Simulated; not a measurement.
# Ca2Ti2N4, PBE with spin-orbit coupling: a self-consistent calculation at fixed positions

Program: an electronic-structure code (development build), plane waves with its own PAW datasets. The cell is strained, with displaced atoms. It was generated, and needn't be a real material.

## Input

Lengths are in Å, energies in eV and positions fractional. Keys for the starting density, mixing and convergence are left out.

```yaml
crystal:
  lattice:
    - [4.047925, -0.010082, -0.057993]
    - [-0.009255, 3.670568, 0.006816]
    - [-0.111124, 0.014228, 7.532848]
  atoms:
    - { symbol: Ca, position: [0.061275, 0.011278, 0.857535] }
    - { symbol: Ca, position: [0.580754, 0.505045, 0.147303] }
    - { symbol: Ti, position: [0.080514, 0.967628, 0.41716], spin: 1, spin_axis: [-0.01475, 0.00189, 0.99989] }
    - { symbol: Ti, position: [0.586003, 0.484166, 0.589709], spin: 1, spin_axis: [-0.01475, 0.00189, 0.99989] }
    - { symbol: "N", position: [0.596335, 0.002634, 0.487948] }
    - { symbol: "N", position: [0.054729, 0.504219, 0.511548] }
    - { symbol: "N", position: [0.129116, 0.993881, 0.168298] }
    - { symbol: "N", position: [0.610945, 0.523714, 0.836248] }
kpoints:
  mp_grid: { grid: [5, 5, 3], shift: [0.0, 0.5, 0.0] }
magnetization:
  noncollinear: true
  spin_orbit: true
scf:
  occupations: { method: fermi_dirac }
hamiltonian:
  pseudopotentials: { kind: paw_fr }
  xc: pbe
basis:
  ecutwfc: 420
```

## Result

- Free energy: -10179.8278 eV per cell, -1272.4785 eV per atom (its zero depends on the PAW datasets)
- Energy extrapolated to zero smearing: -10179.8278 eV per cell
- Valence electrons: 64
- k-points at the start of the run: 75
- Spin: spinor wavefunctions, with every site's spin moment under 0.01 μB

Electrons near each atom are the smooth valence density's integral over a sphere (radii in Å: Ca 1.40, Ti 1.40, N 1.02). The spheres may overlap, only waves up to 11 Å⁻¹ are summed, and the values aren't ionic charges.

| Atom | Electrons |
|---|---|
| Ca 1 | 8.50 |
| Ca 2 | 8.49 |
| Ti 3 | 11.96 |
| Ti 4 | 11.92 |
| N 5 | 4.99 |
| N 6 | 5.03 |
| N 7 | 4.80 |
| N 8 | 4.82 |

Long-wave Fourier components of the smooth valence density, as its integral over the cell times exp(-iG·r), in electrons:

| h k l | d, Å | Re | Im |
|---|---|---|---|
| 0 0 1 | 7.530 | -12.4 | 0.14 |
| 1 0 0 | 4.047 | 0.69 | 1.66 |
| 0 0 2 | 3.765 | 8.55 | -0.11 |
| 0 1 0 | 3.671 | -0.10 | 1.42 |
| 1 0 -1 | 3.608 | 3.78 | 2.00 |
| 1 0 1 | 3.522 | -4.98 | -3.50 |
| 0 1 1 | 3.304 | 1.30 | -6.01 |
| 0 1 -1 | 3.295 | -1.30 | 4.91 |
| 1 0 -2 | 2.797 | -5.00 | -14.1 |
| 1 -1 0 | 2.725 | 19.1 | -13.7 |
| 1 0 2 | 2.717 | 7.09 | 14.9 |
| 1 1 0 | 2.712 | 20.3 | -11.3 |
| 0 1 2 | 2.633 | -0.89 | 16.9 |
| 0 1 -2 | 2.623 | 2.04 | -16.4 |

This state isn't known to be the ground state.
